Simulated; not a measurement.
# B8N2Zn2Li2, a composed functional: a self-consistent calculation at fixed positions

Program: an electronic-structure code (development build), plane waves with its own PAW datasets. The cell is a stack of two films. It was generated, and needn't be a real material.

## Input

Lengths are in Å, energies in eV and positions fractional. Keys for the starting density, mixing and convergence are left out.

```yaml
crystal:
  lattice:
    - [3.040797, -0.000915, -0.006634]
    - [1.52119, -2.655015, -0.007171]
    - [-0.043208, 0.028992, 19.592461]
  atoms:
    - { symbol: B, position: [0.890883, 0.399167, 0.11262] }
    - { symbol: B, position: [0.906374, 0.308541, 0.250052] }
    - { symbol: B, position: [0.869965, 0.336923, 0.404573] }
    - { symbol: B, position: [0.8978, 0.351779, 0.563066] }
    - { symbol: B, position: [0.114148, 0.783318, 0.039042] }
    - { symbol: B, position: [0.159004, 0.764409, 0.177399] }
    - { symbol: B, position: [0.152154, 0.751336, 0.335337] }
    - { symbol: B, position: [0.25203, 0.67633, 0.478523] }
    - { symbol: "N", position: [0.284092, 0.6999, 0.71015] }
    - { symbol: "N", position: [0.581104, 0.002136, 0.90654] }
    - { symbol: Zn, position: [0.00135, 0.324069, 0.648563] }
    - { symbol: Zn, position: [0.350101, 0.651925, 0.857719] }
    - { symbol: Li, position: [0.644802, 0.009756, 0.747548] }
    - { symbol: Li, position: [0.954171, 0.354041, 0.943177] }
kpoints:
  mp_grid: { grid: [7, 7, 1], shift: [0.5, 0.0, 0.0] }
magnetization:
  spin_polarized: false
scf:
  occupations: { method: cold, width: 0.1488 }
  lower_state_search: "off"
hamiltonian:
  pseudopotentials: { kind: paw }
  xc: { exchange: r2scan, correlation: pbe }
basis:
  ecutwfc: 500
```

## Result

- Free energy: -9061.1766 eV per cell, -647.2269 eV per atom (its zero depends on the PAW datasets)
- Energy extrapolated to zero smearing: -9061.1770 eV per cell
- Valence electrons: 64
- k-points at the start of the run: 25
- Spin: not polarised

Electrons near each atom are the smooth valence density's integral over a sphere (radii in Å: B 1.15, N 1.02, Zn 1.40, Li 1.40). The spheres may overlap, only waves up to 11 Å⁻¹ are summed, and the values aren't ionic charges.

| Atom | Electrons |
|---|---|
| B 1 | 2.34 |
| B 2 | 2.17 |
| B 3 | 2.28 |
| B 4 | 2.57 |
| B 5 | 2.13 |
| B 6 | 2.37 |
| B 7 | 2.20 |
| B 8 | 2.16 |
| N 9 | 4.80 |
| N 10 | 4.96 |
| Zn 11 | 12.03 |
| Zn 12 | 11.92 |
| Li 13 | 3.97 |
| Li 14 | 4.20 |

Long-wave Fourier components of the smooth valence density, as its integral over the cell times exp(-iG·r), in electrons:

| h k l | d, Å | Re | Im |
|---|---|---|---|
| 0 0 1 | 19.592 | 2.82 | 18.7 |
| 0 0 2 | 9.796 | -6.21 | 1.69 |
| 0 0 3 | 6.531 | 2.20 | 7.43 |
| 0 0 4 | 4.898 | -16.0 | 9.17 |
| 0 0 5 | 3.918 | -9.83 | -11.9 |
| 0 0 6 | 3.265 | 4.65 | -6.41 |
| 0 0 7 | 2.799 | 0.93 | -1.78 |
| 0 1 0 | 2.655 | -7.47 | 1.37 |
| 1 1 0 | 2.639 | 6.47 | -7.25 |
| 1 0 0 | 2.638 | 5.30 | -6.74 |
| 0 1 -1 | 2.631 | 3.02 | 10.5 |
| 0 1 1 | 2.630 | 1.02 | 3.56 |
| 1 1 -1 | 2.618 | -0.18 | 3.15 |
| 1 0 -1 | 2.615 | -12.8 | 0.59 |

This state isn't known to be the ground state.
